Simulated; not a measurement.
# SrCoO3, PBE: a self-consistent calculation at fixed positions

Program: an electronic-structure code (development build), plane waves with its own PAW datasets. The cell is strained, with displaced atoms. It was generated, and needn't be a real material.

## Input

Lengths are in Å, energies in eV and positions fractional. Keys for the starting density, mixing and convergence are left out.

```yaml
crystal:
  lattice:
    - [3.887417, 0.102508, 0.004373]
    - [0.102508, 3.835537, 0.078821]
    - [0.004373, 0.078821, 3.756513]
  atoms:
    - { symbol: Sr, position: [0.014229, 0.998468, 0.029618] }
    - { symbol: Co, position: [0.479703, 0.49333, 0.48933] }
    - { symbol: O, position: [0.535046, 0.494708, 0.067515] }
    - { symbol: O, position: [0.992971, 0.49641, 0.477306] }
    - { symbol: O, position: [0.521746, 0.021999, 0.47033] }
kpoints:
  mp_grid: { grid: [5, 5, 5], shift: [0.5, 0.5, 0.0] }
magnetization:
  spin_polarized: false
scf:
  occupations: { method: fermi_dirac }
  lower_state_search: "off"
hamiltonian:
  pseudopotentials: { kind: paw }
  xc: pbe
basis:
  ecutwfc: 420
```

## Result

- Free energy: -10372.4427 eV per cell, -2074.4885 eV per atom (its zero depends on the PAW datasets)
- Energy extrapolated to zero smearing: -10372.3431 eV per cell
- Valence electrons: 45
- k-points at the start of the run: 63
- Spin: not polarised

Electrons near each atom are the smooth valence density's integral over a sphere (radii in Å: Sr 1.40, Co 1.39, O 0.95). The spheres may overlap, only waves up to 11 Å⁻¹ are summed, and the values aren't ionic charges.

| Atom | Electrons |
|---|---|
| Sr 1 | 8.13 |
| Co 2 | 18.35 |
| O 3 | 5.78 |
| O 4 | 5.65 |
| O 5 | 5.66 |

Long-wave Fourier components of the smooth valence density, as the integral over the cell of the density times exp(-iG·r), in electrons:

| h k l | d, Å | Re | Im |
|---|---|---|---|
| 1 0 0 | 3.883 | -12.5 | -0.27 |
| 0 1 0 | 3.829 | -12.8 | -1.49 |
| 0 0 1 | 3.754 | -13.2 | -5.72 |
| 1 1 0 | 2.802 | 11.8 | 1.79 |
| 0 1 1 | 2.738 | 11.9 | 2.66 |
| 1 0 1 | 2.700 | 12.1 | 3.11 |
| 1 0 -1 | 2.698 | 11.5 | -0.64 |
| 1 -1 0 | 2.657 | 11.2 | -0.49 |
| 0 1 -1 | 2.627 | 11.9 | -0.52 |
| 1 1 1 | 2.279 | 2.63 | -4.96 |
| 1 1 -1 | 2.213 | 2.41 | -1.75 |
| 1 -1 -1 | 2.198 | 2.62 | -0.40 |
| 1 -1 1 | 2.140 | 1.69 | -3.23 |
| 2 0 0 | 1.942 | 19.3 | 0.23 |

This state isn't known to be the ground state. Spin polarisation was switched off, and a magnetic state may lie much lower.
